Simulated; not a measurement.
# O8Ta2In2, PBE: a self-consistent calculation at fixed positions

Program: an electronic-structure code (development build), plane waves with its own PAW datasets. The cell is strained, with displaced atoms. It was generated, and needn't be a real material.

## Input

Lengths are in Å, energies in eV and positions fractional. Keys for the starting density, mixing and convergence are left out.

```yaml
crystal:
  lattice:
    - [4.837523, -0.055309, 0.108013]
    - [-0.066128, 5.820322, 0.043474]
    - [-0.013166, 0.040279, 5.050114]
  atoms:
    - { symbol: O, position: [0.244343, 0.124941, 0.591091] }
    - { symbol: O, position: [0.768175, 0.124256, 0.880295] }
    - { symbol: O, position: [0.75443, 0.879366, 0.371814] }
    - { symbol: O, position: [0.238123, 0.874699, 0.106297] }
    - { symbol: O, position: [0.285531, 0.408155, 0.081742] }
    - { symbol: O, position: [0.705937, 0.401376, 0.414437] }
    - { symbol: O, position: [0.707871, 0.591954, 0.946645] }
    - { symbol: O, position: [0.280045, 0.599173, 0.564568] }
    - { symbol: Ta, position: [0.500626, 0.660249, 0.240685] }
    - { symbol: Ta, position: [0.515746, 0.32148, 0.763476] }
    - { symbol: In, position: [0.014047, 0.176897, 0.244648] }
    - { symbol: In, position: [0.997587, 0.820365, 0.761304] }
kpoints:
  mp_grid: { grid: [4, 3, 4], shift: [0.5, 0.0, 0.5] }
magnetization:
  spin_polarized: false
scf:
  occupations: { method: fermi_dirac }
  lower_state_search: "off"
hamiltonian:
  pseudopotentials: { kind: paw }
  xc: pbe
basis:
  ecutwfc: 420
```

## Result

- Free energy: -35606.5214 eV per cell, -2967.2101 eV per atom (its zero depends on the PAW datasets)
- Energy extrapolated to zero smearing: -35606.5214 eV per cell
- Valence electrons: 100
- k-points at the start of the run: 24
- Spin: not polarised

Electrons near each atom are the smooth valence density's integral over a sphere (radii in Å: O 0.95, Ta 1.40, In 1.40). The spheres may overlap, only waves up to 11 Å⁻¹ are summed, and the values aren't ionic charges.

| Atom | Electrons |
|---|---|
| O 1 | 5.75 |
| O 2 | 5.83 |
| O 3 | 5.76 |
| O 4 | 5.77 |
| O 5 | 5.88 |
| O 6 | 5.80 |
| O 7 | 5.92 |
| O 8 | 5.77 |
| Ta 9 | 12.46 |
| Ta 10 | 12.00 |
| In 11 | 11.68 |
| In 12 | 11.54 |

Long-wave Fourier components of the smooth valence density, as the integral over the cell of the density times exp(-iG·r), in electrons:

| h k l | d, Å | Re | Im |
|---|---|---|---|
| 0 1 0 | 5.819 | -3.12 | -0.49 |
| 0 0 1 | 5.049 | 2.42 | -2.29 |
| 1 0 0 | 4.837 | -2.55 | -0.05 |
| 0 1 1 | 3.844 | 1.65 | 2.30 |
| 0 1 -1 | 3.784 | -2.89 | -0.43 |
| 1 -1 0 | 3.762 | 19.8 | -0.86 |
| 1 1 0 | 3.678 | 20.1 | 0.04 |
| 1 0 1 | 3.528 | -1.17 | 1.82 |
| 1 0 -1 | 3.458 | 1.39 | 0.49 |
| 1 -1 1 | 3.024 | 23.3 | -3.36 |
| 1 1 1 | 3.009 | -21.3 | 0.68 |
| 1 -1 -1 | 3.009 | -22.2 | 2.53 |
| 1 1 -1 | 2.938 | 24.9 | -1.12 |
| 0 2 0 | 2.909 | -8.91 | -0.91 |

This state isn't known to be the ground state.
